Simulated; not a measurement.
# Fe2F4, PBE: a self-consistent calculation at fixed positions

Program: an electronic-structure code (development build), plane waves with its own PAW datasets. The cell is a known structure type with other elements put in, at an estimated volume. It was generated, and needn't be a real material.

## Input

Lengths are in Å, energies in eV and positions fractional. Keys for the starting density, mixing and convergence are left out.

```yaml
crystal:
  lattice:
    - [4.483737, 0.0, 0.0]
    - [0.0, 4.483737, 0.0]
    - [0.0, 0.0, 2.960062]
  atoms:
    - { symbol: Fe, position: [0.0, 0.0, 0.0] }
    - { symbol: Fe, position: [0.5, 0.5, 0.5] }
    - { symbol: F, position: [0.303, 0.303, 0.0] }
    - { symbol: F, position: [0.197, 0.803, 0.5] }
    - { symbol: F, position: [0.697, 0.697, 0.0] }
    - { symbol: F, position: [0.803, 0.197, 0.5] }
kpoints:
  mp_grid: { grid: [4, 4, 6], shift: [0.0, 0.0, 0.0] }
magnetization:
  spin_polarized: false
scf:
  occupations: { method: gaussian, width: 0.1717 }
  lower_state_search: "off"
hamiltonian:
  pseudopotentials: { kind: paw }
  xc: pbe
basis:
  ecutwfc: 420
```

## Result

- Free energy: -12191.7948 eV per cell, -2031.9658 eV per atom (its zero depends on the PAW datasets)
- Energy extrapolated to zero smearing: -12191.7796 eV per cell
- Valence electrons: 60
- k-points at the start of the run: 24
- Spin: not polarised

Electrons near each atom are the smooth valence density's integral over a sphere (radii in Å: Fe 1.40, F 0.96). The spheres may overlap, only waves up to 11 Å⁻¹ are summed, and the values aren't ionic charges.

| Atom | Electrons |
|---|---|
| Fe 1 | 16.51 |
| Fe 2 | 16.51 |
| F 3 | 6.78 |
| F 4 | 6.78 |
| F 5 | 6.78 |
| F 6 | 6.78 |

Long-wave Fourier components of the smooth valence density, as its integral over the cell times exp(-iG·r), in electrons:

| h k l | d, Å | Re | Im |
|---|---|---|---|
| 1 1 0 | 3.171 | 25.8 | 0.00 |
| 1 -1 0 | 3.171 | 25.8 | 0.00 |
| 0 1 1 | 2.470 | 14.0 | 0.00 |
| 0 1 -1 | 2.470 | 14.0 | 0.00 |
| 1 0 1 | 2.470 | 14.0 | 0.00 |
| 1 0 -1 | 2.470 | 14.0 | 0.00 |
| 0 2 0 | 2.242 | 4.88 | 0.00 |
| 2 0 0 | 2.242 | 4.88 | 0.00 |
| 1 1 1 | 2.164 | -15.3 | 0.00 |
| 1 1 -1 | 2.164 | -15.3 | 0.00 |
| 1 -1 1 | 2.164 | 15.3 | 0.00 |
| 1 -1 -1 | 2.164 | 15.3 | 0.00 |
| 1 2 0 | 2.005 | 9.29 | 0.00 |
| 1 -2 0 | 2.005 | -9.29 | 0.00 |

This state isn't known to be the ground state.
